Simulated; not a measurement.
# Zr4Re8, r2SCAN: a self-consistent calculation at fixed positions

Program: an electronic-structure code (development build), plane waves with its own PAW datasets. The cell is a slab in vacuum. It was generated, and needn't be a real material.

## Input

Lengths are in Å, energies in eV and positions fractional. Keys for the starting density, mixing and convergence are left out.

```yaml
crystal:
  lattice:
    - [5.33155, 0.0, 0.0]
    - [-2.692561, -4.63933, 0.0]
    - [0.0, 0.0, 18.684255]
  atoms:
    - { symbol: Zr, position: [0.67329, 0.296975, 0.327594] }
    - { symbol: Zr, position: [0.316888, 0.665428, 0.095905] }
    - { symbol: Zr, position: [0.641718, 0.313322, 0.04459] }
    - { symbol: Zr, position: [0.312291, 0.668268, 0.271877] }
    - { symbol: Re, position: [0.666278, 0.838026, 0.418808] }
    - { symbol: Re, position: [0.826687, 0.142419, 0.180808] }
    - { symbol: Re, position: [0.094233, 0.284182, 0.409777] }
    - { symbol: Re, position: [0.333936, 0.12979, 0.190372] }
    - { symbol: Re, position: [0.149048, 0.810192, 0.418674] }
    - { symbol: Re, position: [0.847839, 0.685456, 0.195166] }
    - { symbol: Re, position: [0.978772, 0.004823, 0.304085] }
    - { symbol: Re, position: [0.990028, 0.990219, 0.071377] }
kpoints:
  mp_grid: { grid: [4, 4, 1], shift: [0.0, 0.0, 0.0] }
magnetization:
  spin_polarized: false
scf:
  occupations: { method: methfessel_paxton, width: 0.0892 }
  lower_state_search: "off"
hamiltonian:
  pseudopotentials: { kind: paw }
  xc: r2scan
basis:
  ecutwfc: 500
```

## Result

- Free energy: -103818.9646 eV per cell, -8651.5804 eV per atom (its zero depends on the PAW datasets)
- Energy extrapolated to zero smearing: -103818.9629 eV per cell
- Valence electrons: 168
- k-points at the start of the run: 10
- Spin: not polarised

Electrons near each atom are the smooth valence density's integral over a sphere (radii in Å: Zr 1.40, Re 1.40). The spheres may overlap, only waves up to 11 Å⁻¹ are summed, and the values aren't ionic charges.

| Atom | Electrons |
|---|---|
| Zr 1 | 10.04 |
| Zr 2 | 9.85 |
| Zr 3 | 9.86 |
| Zr 4 | 10.00 |
| Re 5 | 13.81 |
| Re 6 | 13.93 |
| Re 7 | 14.00 |
| Re 8 | 13.88 |
| Re 9 | 13.60 |
| Re 10 | 13.94 |
| Re 11 | 14.10 |
| Re 12 | 13.58 |

Long-wave Fourier components of the smooth valence density, as its integral over the cell times exp(-iG·r), in electrons:

| h k l | d, Å | Re | Im |
|---|---|---|---|
| 0 0 1 | 18.684 | 0.58 | -115 |
| 0 0 2 | 9.342 | -15.3 | 1.11 |
| 0 0 3 | 6.228 | -2.56 | -35.7 |
| 0 0 4 | 4.671 | -15.7 | 14.6 |
| 0 1 0 | 4.639 | 27.1 | 1.59 |
| 1 -1 0 | 4.634 | 10.5 | 2.92 |
| 1 0 0 | 4.611 | 23.5 | 4.64 |
| 0 1 1 | 4.503 | -0.88 | -28.2 |
| 0 1 -1 | 4.503 | -1.00 | 9.87 |
| 1 -1 1 | 4.498 | 1.59 | -19.4 |
| 1 -1 -1 | 4.498 | -0.25 | -4.80 |
| 1 0 1 | 4.477 | -1.86 | -10.5 |
| 1 0 -1 | 4.477 | -9.33 | 22.4 |
| 0 1 2 | 4.155 | -7.70 | 3.04 |

This state isn't known to be the ground state.
